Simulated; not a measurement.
# Yb2B2N6, PBE +U: a self-consistent calculation at fixed positions

Program: an electronic-structure code (development build), plane waves with its own PAW datasets. The cell is a known structure type with other elements put in, then strained and with its atoms displaced. It was generated, and needn't be a real material.

## Input

Lengths are in Å, energies in eV and positions fractional. Keys for the starting density, mixing and convergence are left out.

```yaml
crystal:
  lattice:
    - [2.503797, 4.288947, -0.01715]
    - [-2.482432, 4.276612, -0.021794]
    - [-0.001993, -2.880019, 5.535287]
  atoms:
    - { symbol: Yb, position: [0.99592, 0.997384, 0.988895], spin: 1.0 }
    - { symbol: Yb, position: [0.493281, 0.52407, 0.518267], spin: 1.0 }
    - { symbol: B, position: [0.225128, 0.26422, 0.747715] }
    - { symbol: B, position: [0.733197, 0.76403, 0.251518] }
    - { symbol: "N", position: [0.520916, 0.274469, 0.764434] }
    - { symbol: "N", position: [0.971008, 0.515781, 0.767335] }
    - { symbol: "N", position: [0.241414, 0.959079, 0.737959] }
    - { symbol: "N", position: [0.46983, 0.739794, 0.252461] }
    - { symbol: "N", position: [0.049408, 0.463669, 0.254444] }
    - { symbol: "N", position: [0.736099, 0.054632, 0.266985] }
kpoints:
  mp_grid: { grid: [4, 4, 3], shift: [0.0, 0.0, 0.0] }
magnetization:
  spin_polarized: true
scf:
  occupations: { method: fermi_dirac, width: 0.1023 }
hamiltonian:
  pseudopotentials: { kind: paw }
  xc: pbe
  hubbard:
    projectors: all-electron-ortho-atomic
    sites: [{ species: Yb, l: f, u_eff: 2.84 }]
    double_counting: amf
basis:
  ecutwfc: 420
```

## Result

- Free energy: -30205.2417 eV per cell, -3020.5242 eV per atom (its zero depends on the PAW datasets)
- Energy extrapolated to zero smearing: -30205.1457 eV per cell
- Valence electrons: 84
- k-points at the start of the run: 26
- Spin: collinear
- Total spin moment of the cell: about 0.4 μB

Electrons near each atom are the smooth valence density's integral over a sphere (radii in Å: Yb 1.40, B 1.15, N 1.02). The spheres may overlap, only waves up to 11 Å⁻¹ are summed, and the values aren't ionic charges. The spin moments are the program's own, from other spheres that don't overlap.

| Atom | Electrons | Spin moment, μB |
|---|---|---|
| Yb 1 | 22.11 | 0.89 |
| Yb 2 | 22.33 | 0.86 |
| B 3 | 5.11 | 0.00 |
| B 4 | 4.62 | 0.00 |
| N 5 | 4.90 | 0.20 |
| N 6 | 5.16 | -0.14 |
| N 7 | 4.98 | -0.24 |
| N 8 | 4.97 | 0.19 |
| N 9 | 4.79 | -0.42 |
| N 10 | 4.90 | -0.30 |

Long-wave Fourier components of the smooth valence density, as its integral over the cell times exp(-iG·r), in electrons:

| h k l | d, Å | Re | Im |
|---|---|---|---|
| 0 0 1 | 5.522 | -0.10 | 3.86 |
| 1 0 0 | 4.176 | -0.21 | -1.09 |
| 0 1 0 | 4.156 | -0.99 | 2.35 |
| 1 1 -1 | 4.155 | -1.19 | -0.70 |
| 1 0 -1 | 3.834 | 28.6 | 0.98 |
| 0 1 -1 | 3.826 | 28.0 | -1.28 |
| 1 1 0 | 3.790 | 29.6 | -1.36 |
| 1 1 -2 | 2.991 | 39.5 | 1.31 |
| 1 0 1 | 2.985 | 38.9 | 1.41 |
| 0 1 1 | 2.974 | 37.0 | -3.66 |
| 0 0 2 | 2.761 | 9.18 | 0.38 |
| 1 0 -2 | 2.632 | 1.88 | -5.15 |
| 0 1 -2 | 2.632 | 0.11 | -1.73 |
| 1 1 1 | 2.609 | 0.48 | 5.29 |

This state isn't known to be the ground state.
